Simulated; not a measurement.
# Y3F9, a composed functional: a self-consistent calculation at fixed positions

Program: an electronic-structure code (development build), plane waves with its own PAW datasets. The cell matches entry 1011296 of the Crystallography Open Database, at 1.048 times its volume per atom. It carries a charge of -1 e.

## Input

Lengths are in Å, energies in eV and positions fractional. Keys for the starting density, mixing and convergence are left out.

```yaml
crystal:
  lattice:
    - [5.733353, 0.0, 0.0]
    - [0.0, 5.733353, 0.0]
    - [0.0, 0.0, 5.733353]
  atoms:
    - { symbol: "Y", position: [0.5, 0.5, 0.0] }
    - { symbol: "Y", position: [0.0, 0.5, 0.5] }
    - { symbol: "Y", position: [0.5, 0.0, 0.5] }
    - { symbol: F, position: [0.5, 0.5, 0.5] }
    - { symbol: F, position: [0.25, 0.25, 0.25] }
    - { symbol: F, position: [0.75, 0.25, 0.25] }
    - { symbol: F, position: [0.75, 0.75, 0.25] }
    - { symbol: F, position: [0.25, 0.75, 0.25] }
    - { symbol: F, position: [0.25, 0.75, 0.75] }
    - { symbol: F, position: [0.75, 0.75, 0.75] }
    - { symbol: F, position: [0.75, 0.25, 0.75] }
    - { symbol: F, position: [0.25, 0.25, 0.75] }
kpoints:
  mp_grid: { grid: [3, 3, 3], shift: [0.0, 0.0, 0.0] }
magnetization:
  spin_polarized: false
scf:
  occupations: { method: fermi_dirac }
  lower_state_search: "off"
hamiltonian:
  pseudopotentials: { kind: paw }
  xc: { exchange: { slater: 0.28, rpw86: 0.72 }, correlation: lyp }
total_charge: -1
basis:
  ecutwfc: 420
```

## Result

- Free energy: -18784.4558 eV per cell, -1565.3713 eV per atom (its zero depends on the PAW datasets)
- Energy extrapolated to zero smearing: -18784.3612 eV per cell
- Valence electrons: 97
- k-points at the start of the run: 4
- Spin: not polarised

Electrons near each atom are the smooth valence density's integral over a sphere (radii in Å: Y 1.40, F 0.96). The spheres may overlap, only waves up to 11 Å⁻¹ are summed, and the values aren't ionic charges.

| Atom | Electrons |
|---|---|
| Y 1 | 8.63 |
| Y 2 | 8.63 |
| Y 3 | 8.63 |
| F 4 | 6.71 |
| F 5 | 6.69 |
| F 6 | 6.69 |
| F 7 | 6.69 |
| F 8 | 6.69 |
| F 9 | 6.69 |
| F 10 | 6.69 |
| F 11 | 6.69 |
| F 12 | 6.69 |

Long-wave Fourier components of the smooth valence density, as the integral over the cell of the density times exp(-iG·r), in electrons:

| h k l | d, Å | Re | Im |
|---|---|---|---|
| 0 0 1 | 5.733 | -14.9 | 0.00 |
| 0 1 0 | 5.733 | -14.9 | 0.00 |
| 1 0 0 | 5.733 | -14.9 | 0.00 |
| 0 1 1 | 4.054 | -0.40 | 0.00 |
| 0 1 -1 | 4.054 | -0.40 | 0.00 |
| 1 0 1 | 4.054 | -0.40 | 0.00 |
| 1 0 -1 | 4.054 | -0.40 | 0.00 |
| 1 1 0 | 4.054 | -0.40 | 0.00 |
| 1 -1 0 | 4.054 | -0.40 | 0.00 |
| 1 1 1 | 3.310 | 11.5 | 0.00 |
| 1 1 -1 | 3.310 | 11.5 | 0.00 |
| 1 -1 1 | 3.310 | 11.5 | 0.00 |
| 1 -1 -1 | 3.310 | 11.5 | 0.00 |
| 0 0 2 | 2.867 | -22.7 | 0.00 |

This state isn't known to be the ground state.
